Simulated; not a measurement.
# Rb2GeCl6, Hartree-Fock: a self-consistent calculation at fixed positions

Program: an electronic-structure code (development build), plane waves with its own PAW datasets. The cell is a known structure type with other elements put in, at an estimated volume. It was generated, and needn't be a real material.

## Input

Lengths are in Å, energies in eV and positions fractional. Keys for the starting density, mixing and convergence are left out.

```yaml
crystal:
  lattice:
    - [0.0, 5.042205, 5.042205]
    - [5.042205, 0.0, 5.042205]
    - [5.042205, 5.042205, 0.0]
  atoms:
    - { symbol: Rb, position: [0.25, 0.25, 0.25] }
    - { symbol: Rb, position: [0.75, 0.75, 0.75] }
    - { symbol: Ge, position: [0.0, 0.0, 0.0] }
    - { symbol: Cl, position: [0.76, 0.24, 0.24] }
    - { symbol: Cl, position: [0.24, 0.76, 0.24] }
    - { symbol: Cl, position: [0.24, 0.76, 0.76] }
    - { symbol: Cl, position: [0.76, 0.24, 0.76] }
    - { symbol: Cl, position: [0.24, 0.24, 0.76] }
    - { symbol: Cl, position: [0.76, 0.76, 0.24] }
kpoints:
  mp_grid: { grid: [2, 2, 2], shift: [0, 0, 0] }
magnetization:
  spin_polarized: false
scf:
  occupations: { method: fermi_dirac }
hamiltonian:
  pseudopotentials: { kind: paw }
  xc: hf
basis:
  ecutwfc: 420
```

## Result

The hybrid ran on the mesh above. Its free energy and density were then corrected to a 3×3×3 mesh, by adding the change that a PBE run showed between the two meshes.

- Free energy: -17113.1433 eV per cell, -1901.4604 eV per atom (its zero depends on the PAW datasets)
- Valence electrons: 74
- k-points at the start of the run: 3
- Spin: not polarised

Electrons near each atom are the smooth valence density's integral over a sphere (radii in Å: Rb 1.40, Ge 1.40, Cl 1.28). The spheres may overlap, only waves up to 11 Å⁻¹ are summed, and the values aren't ionic charges.

| Atom | Electrons |
|---|---|
| Rb 1 | 7.42 |
| Rb 2 | 7.42 |
| Ge 3 | 12.52 |
| Cl 4 | 6.24 |
| Cl 5 | 6.24 |
| Cl 6 | 6.24 |
| Cl 7 | 6.24 |
| Cl 8 | 6.24 |
| Cl 9 | 6.24 |

Long-wave Fourier components of the smooth valence density, as its integral over the cell times exp(-iG·r), in electrons:

| h k l | d, Å | Re | Im |
|---|---|---|---|
| 0 0 1 | 5.822 | 14.3 | 0.00 |
| 0 1 0 | 5.822 | 14.3 | 0.00 |
| 1 0 0 | 5.822 | 14.3 | 0.00 |
| 1 1 1 | 5.822 | 14.3 | 0.00 |
| 0 1 1 | 5.042 | 9.75 | 0.00 |
| 1 0 1 | 5.042 | 9.75 | 0.00 |
| 1 1 0 | 5.042 | 9.75 | 0.00 |
| 0 1 -1 | 3.565 | 11.6 | 0.00 |
| 1 0 -1 | 3.565 | 11.6 | 0.00 |
| 1 1 2 | 3.565 | 11.6 | 0.00 |
| 1 2 1 | 3.565 | 11.6 | 0.00 |
| 1 -1 0 | 3.565 | 11.6 | 0.00 |
| 2 1 1 | 3.565 | 11.6 | 0.00 |
| 0 1 2 | 3.041 | 8.99 | 0.00 |

This state isn't known to be the ground state.
